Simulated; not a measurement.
# S6Tl6B2, PBE: a self-consistent calculation at fixed positions

Program: an electronic-structure code (development build), plane waves with its own PAW datasets. The cell is strained, with displaced atoms. It was generated, and needn't be a real material.

## Input

Lengths are in Å, energies in eV and positions fractional. Keys for the starting density, mixing and convergence are left out.

```yaml
crystal:
  lattice:
    - [5.563484, 0.012793, -0.008079]
    - [0.022793, 9.596753, 0.087808]
    - [-0.976694, 0.057735, 6.784671]
  atoms:
    - { symbol: S, position: [0.685645, 0.259729, 0.438473] }
    - { symbol: S, position: [0.343513, 0.749277, 0.547399] }
    - { symbol: Tl, position: [0.691346, 0.555448, 0.309539] }
    - { symbol: Tl, position: [0.261015, 0.049137, 0.672808] }
    - { symbol: Tl, position: [0.276888, 0.438524, 0.665372] }
    - { symbol: Tl, position: [0.704244, 0.952819, 0.31675] }
    - { symbol: B, position: [0.369353, 0.236818, 0.261358] }
    - { symbol: B, position: [0.595547, 0.743409, 0.746612] }
    - { symbol: S, position: [0.248894, 0.102449, 0.166986] }
    - { symbol: S, position: [0.745742, 0.592231, 0.837533] }
    - { symbol: S, position: [0.747832, 0.902832, 0.816906] }
    - { symbol: S, position: [0.204262, 0.41218, 0.185528] }
    - { symbol: Tl, position: [0.830511, 0.248972, 0.988574] }
    - { symbol: Tl, position: [0.192392, 0.748577, 0.036759] }
kpoints:
  mp_grid: { grid: [3, 2, 3], shift: [0.0, 0.0, 0.5] }
magnetization:
  spin_polarized: false
scf:
  occupations: { method: fermi_dirac }
  lower_state_search: "off"
hamiltonian:
  pseudopotentials: { kind: paw }
  xc: pbe
basis:
  ecutwfc: 420
```

## Result

- Free energy: -74393.4507 eV per cell, -5313.8179 eV per atom (its zero depends on the PAW datasets)
- Energy extrapolated to zero smearing: -74393.4502 eV per cell
- Valence electrons: 120
- k-points at the start of the run: 10
- Spin: not polarised

Electrons near each atom are the smooth valence density's integral over a sphere (radii in Å: S 1.32, Tl 1.40, B 1.15). The spheres may overlap, only waves up to 11 Å⁻¹ are summed, and the values aren't ionic charges.

| Atom | Electrons |
|---|---|
| S 1 | 5.27 |
| S 2 | 5.43 |
| Tl 3 | 11.16 |
| Tl 4 | 11.14 |
| Tl 5 | 11.14 |
| Tl 6 | 11.15 |
| B 7 | 3.44 |
| B 8 | 3.51 |
| S 9 | 5.77 |
| S 10 | 5.52 |
| S 11 | 5.46 |
| S 12 | 5.36 |
| Tl 13 | 11.19 |
| Tl 14 | 11.14 |

Long-wave Fourier components of the smooth valence density, as the integral over the cell of the density times exp(-iG·r), in electrons:

| h k l | d, Å | Re | Im |
|---|---|---|---|
| 0 1 0 | 9.595 | -0.20 | -0.57 |
| 0 0 1 | 6.782 | 1.93 | -3.35 |
| 0 1 1 | 5.586 | -2.05 | 1.67 |
| 1 0 0 | 5.505 | -7.30 | -1.20 |
| 0 1 -1 | 5.492 | 1.68 | -0.27 |
| 0 2 0 | 4.798 | 4.55 | -0.15 |
| 1 1 0 | 4.790 | 1.02 | -4.43 |
| 1 -1 0 | 4.761 | 0.20 | 4.08 |
| 1 0 -1 | 4.612 | 0.38 | 0.37 |
| 1 -1 -1 | 4.167 | -10.1 | -3.36 |
| 1 1 -1 | 4.147 | 6.88 | -0.95 |
| 1 0 1 | 4.002 | 28.9 | 3.37 |
| 0 2 1 | 3.950 | -21.2 | -1.64 |
| 0 2 -1 | 3.884 | -17.3 | -2.56 |

This state isn't known to be the ground state.
